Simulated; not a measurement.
# ZrF6Cs2, B3LYP: a self-consistent calculation at fixed positions

Program: an electronic-structure code (development build), plane waves with its own PAW datasets. The cell is strained, with displaced atoms. It was generated, and needn't be a real material.

## Input

Lengths are in Å, energies in eV and positions fractional. Keys for the starting density, mixing and convergence are left out.

```yaml
crystal:
  lattice:
    - [3.209087, 5.518619, 0.024492]
    - [-3.148425, 5.483596, 0.075556]
    - [-0.039911, 0.045147, 4.894203]
  atoms:
    - { symbol: Zr, position: [0.019236, 0.971011, 0.06229] }
    - { symbol: F, position: [0.202324, 0.666671, 0.249465] }
    - { symbol: F, position: [0.15708, 0.14589, 0.200969] }
    - { symbol: F, position: [0.671169, 0.159097, 0.124056] }
    - { symbol: F, position: [0.827646, 0.333271, 0.808227] }
    - { symbol: F, position: [0.313484, 0.826432, 0.818501] }
    - { symbol: F, position: [0.871984, 0.809977, 0.764814] }
    - { symbol: Cs, position: [0.343208, 0.309242, 0.759108] }
    - { symbol: Cs, position: [0.715079, 0.646373, 0.304334] }
kpoints:
  mp_grid: { grid: [2, 2, 3], shift: [0, 0, 0] }
magnetization:
  spin_polarized: false
scf:
  occupations: { method: fermi_dirac }
hamiltonian:
  pseudopotentials: { kind: paw }
  xc: b3lyp
basis:
  ecutwfc: 420
```

## Result

The hybrid ran on the mesh above. Its free energy and density were then corrected to a 3×4×4 mesh, by adding the change that a BLYP run showed between the two meshes.

- Free energy: -20447.5692 eV per cell, -2271.9521 eV per atom (its zero depends on the PAW datasets)
- Valence electrons: 72
- k-points at the start of the run: 8
- Spin: not polarised

Electrons near each atom are the smooth valence density's integral over a sphere (radii in Å: Zr 1.40, F 0.96, Cs 1.40). The spheres may overlap, only waves up to 11 Å⁻¹ are summed, and the values aren't ionic charges.

| Atom | Electrons |
|---|---|
| Zr 1 | 10.62 |
| F 2 | 6.79 |
| F 3 | 6.82 |
| F 4 | 6.80 |
| F 5 | 6.72 |
| F 6 | 6.75 |
| F 7 | 6.72 |
| Cs 8 | 6.72 |
| Cs 9 | 6.70 |

Long-wave Fourier components of the smooth valence density, as its integral over the cell times exp(-iG·r), in electrons:

| h k l | d, Å | Re | Im |
|---|---|---|---|
| 1 0 0 | 5.531 | 11.7 | -1.60 |
| 1 1 0 | 5.500 | 11.9 | 0.54 |
| 0 1 0 | 5.477 | 9.20 | 1.99 |
| 0 0 1 | 4.893 | 18.6 | -1.38 |
| 0 1 1 | 3.692 | 10.0 | -6.95 |
| 1 1 1 | 3.690 | 11.2 | -2.37 |
| 1 0 -1 | 3.674 | 10.1 | 2.17 |
| 1 0 1 | 3.656 | 1.86 | -2.30 |
| 1 1 -1 | 3.623 | 11.1 | 3.12 |
| 0 1 -1 | 3.608 | 11.7 | -1.71 |
| 2 1 0 | 3.192 | 1.24 | -5.05 |
| 1 -1 0 | 3.178 | 0.41 | -5.51 |
| 1 2 0 | 3.161 | 1.33 | 2.66 |
| 2 0 0 | 2.765 | -14.4 | 1.14 |

This state isn't known to be the ground state.
